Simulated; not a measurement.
# AgLi2Pb, a composed functional: a self-consistent calculation at fixed positions

Program: an electronic-structure code (development build), plane waves with its own PAW datasets. The cell is a slab in vacuum. It was generated, and needn't be a real material.

## Input

Lengths are in Å, energies in eV and positions fractional. Keys for the starting density, mixing and convergence are left out.

```yaml
crystal:
  lattice:
    - [4.850175, 0.0, 0.0]
    - [2.498459, 4.142452, 0.0]
    - [0.0, 0.0, 14.853949]
  atoms:
    - { symbol: Ag, position: [0.041881, 0.067372, 0.221544] }
    - { symbol: Li, position: [0.394507, 0.352223, 0.076041] }
    - { symbol: Pb, position: [0.019822, 0.066641, 0.015507] }
    - { symbol: Li, position: [0.715726, 0.760493, 0.143022] }
kpoints:
  mp_grid: { grid: [4, 4, 1], shift: [0.5, 0.0, 0.0] }
magnetization:
  spin_polarized: false
scf:
  occupations: { method: fermi_dirac }
  lower_state_search: "off"
hamiltonian:
  pseudopotentials: { kind: paw }
  xc: { exchange: { b88: 0.35, rpbe: 0.65 }, correlation: pbe }
basis:
  ecutwfc: 420
```

## Result

- Free energy: -19943.3335 eV per cell, -4985.8334 eV per atom (its zero depends on the PAW datasets)
- Energy extrapolated to zero smearing: -19943.2933 eV per cell
- Valence electrons: 39
- k-points at the start of the run: 8
- Spin: not polarised

Electrons near each atom are the smooth valence density's integral over a sphere (radii in Å: Ag 1.40, Li 1.40, Pb 1.40). The spheres may overlap, only waves up to 11 Å⁻¹ are summed, and the values aren't ionic charges.

| Atom | Electrons |
|---|---|
| Ag 1 | 17.90 |
| Li 2 | 2.57 |
| Pb 3 | 11.96 |
| Li 4 | 2.45 |

Long-wave Fourier components of the smooth valence density, as the integral over the cell of the density times exp(-iG·r), in electrons:

| h k l | d, Å | Re | Im |
|---|---|---|---|
| 0 0 1 | 14.854 | 21.3 | -23.3 |
| 0 0 2 | 7.427 | -3.32 | -13.4 |
| 0 0 3 | 4.951 | 0.31 | 7.33 |
| 1 1 0 | 4.218 | 18.0 | -12.9 |
| 1 0 0 | 4.153 | 22.2 | -4.39 |
| 0 1 0 | 4.143 | 21.6 | -9.77 |
| 1 1 1 | 4.058 | -0.23 | -15.6 |
| 1 1 -1 | 4.058 | 18.0 | 5.67 |
| 1 0 1 | 4.000 | 7.30 | -15.7 |
| 1 0 -1 | 4.000 | 13.2 | 12.3 |
| 0 1 1 | 3.990 | 4.47 | -18.9 |
| 0 1 -1 | 3.990 | 15.6 | 8.66 |
| 0 0 4 | 3.713 | 16.8 | 4.97 |
| 1 1 2 | 3.668 | -5.28 | 1.70 |

This state isn't known to be the ground state.
